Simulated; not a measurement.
# Co2F4, PBEsol +U: a self-consistent calculation at fixed positions

Program: an electronic-structure code (development build), plane waves with its own PAW datasets. The cell is strained, with displaced atoms. It was generated, and needn't be a real material.

## Input

Lengths are in Å, energies in eV and positions fractional. Keys for the starting density, mixing and convergence are left out.

```yaml
crystal:
  lattice:
    - [4.591215, -0.070485, -0.180542]
    - [-0.070485, 4.566674, -0.080215]
    - [-0.122349, -0.05436, 3.150871]
  atoms:
    - { symbol: Co, position: [0.020145, 0.004174, 0.943347], spin: 3.0 }
    - { symbol: Co, position: [0.469684, 0.501358, 0.508654], spin: -3.0 }
    - { symbol: F, position: [0.262673, 0.315455, 0.953534] }
    - { symbol: F, position: [0.167591, 0.76549, 0.526506] }
    - { symbol: F, position: [0.713349, 0.706908, 0.047474] }
    - { symbol: F, position: [0.788907, 0.19821, 0.492957] }
kpoints:
  mp_grid: { grid: [4, 4, 6], shift: [0.5, 0.5, 0.0] }
magnetization:
  spin_polarized: true
scf:
  occupations: { method: fermi_dirac }
hamiltonian:
  pseudopotentials: { kind: paw }
  xc: pbesol
  hubbard:
    projectors: all-electron-ortho-atomic
    sites: [{ species: Co, l: d, u_eff: 4.38 }]
basis:
  ecutwfc: 420
```

## Result

- Free energy: -13384.0484 eV per cell, -2230.6747 eV per atom (its zero depends on the PAW datasets)
- Energy extrapolated to zero smearing: -13384.0484 eV per cell
- Valence electrons: 62
- k-points at the start of the run: 48
- Spin: collinear
- Total spin moment of the cell: about 0.0 μB

Electrons near each atom are the smooth valence density's integral over a sphere (radii in Å: Co 1.39, F 0.96). The spheres may overlap, only waves up to 11 Å⁻¹ are summed, and the values aren't ionic charges. The spin moments are the program's own, from other spheres that don't overlap.

| Atom | Electrons | Spin moment, μB |
|---|---|---|
| Co 1 | 17.06 | 2.42 |
| Co 2 | 16.58 | -2.50 |
| F 3 | 6.82 | -0.01 |
| F 4 | 6.79 | 0.02 |
| F 5 | 6.73 | -0.02 |
| F 6 | 6.73 | 0.03 |

Long-wave Fourier components of the smooth valence density, as the integral over the cell of the density times exp(-iG·r), in electrons:

| h k l | d, Å | Re | Im |
|---|---|---|---|
| 1 0 0 | 4.579 | 2.90 | -3.97 |
| 0 1 0 | 4.563 | -1.60 | 0.36 |
| 1 -1 0 | 3.287 | 27.1 | 2.69 |
| 1 1 0 | 3.180 | 26.0 | 3.05 |
| 0 0 1 | 3.142 | -1.17 | 5.75 |
| 1 0 -1 | 2.692 | 12.6 | -3.91 |
| 0 1 -1 | 2.633 | 15.2 | -3.57 |
| 0 1 1 | 2.545 | 18.5 | 2.83 |
| 1 0 1 | 2.500 | 20.8 | 3.99 |
| 1 1 -1 | 2.331 | -16.0 | -10.6 |
| 1 -1 -1 | 2.306 | 15.2 | -5.49 |
| 2 0 0 | 2.289 | 5.35 | -1.79 |
| 0 2 0 | 2.281 | 6.27 | -1.61 |
| 1 -1 1 | 2.238 | 15.4 | 1.94 |

This state isn't known to be the ground state.
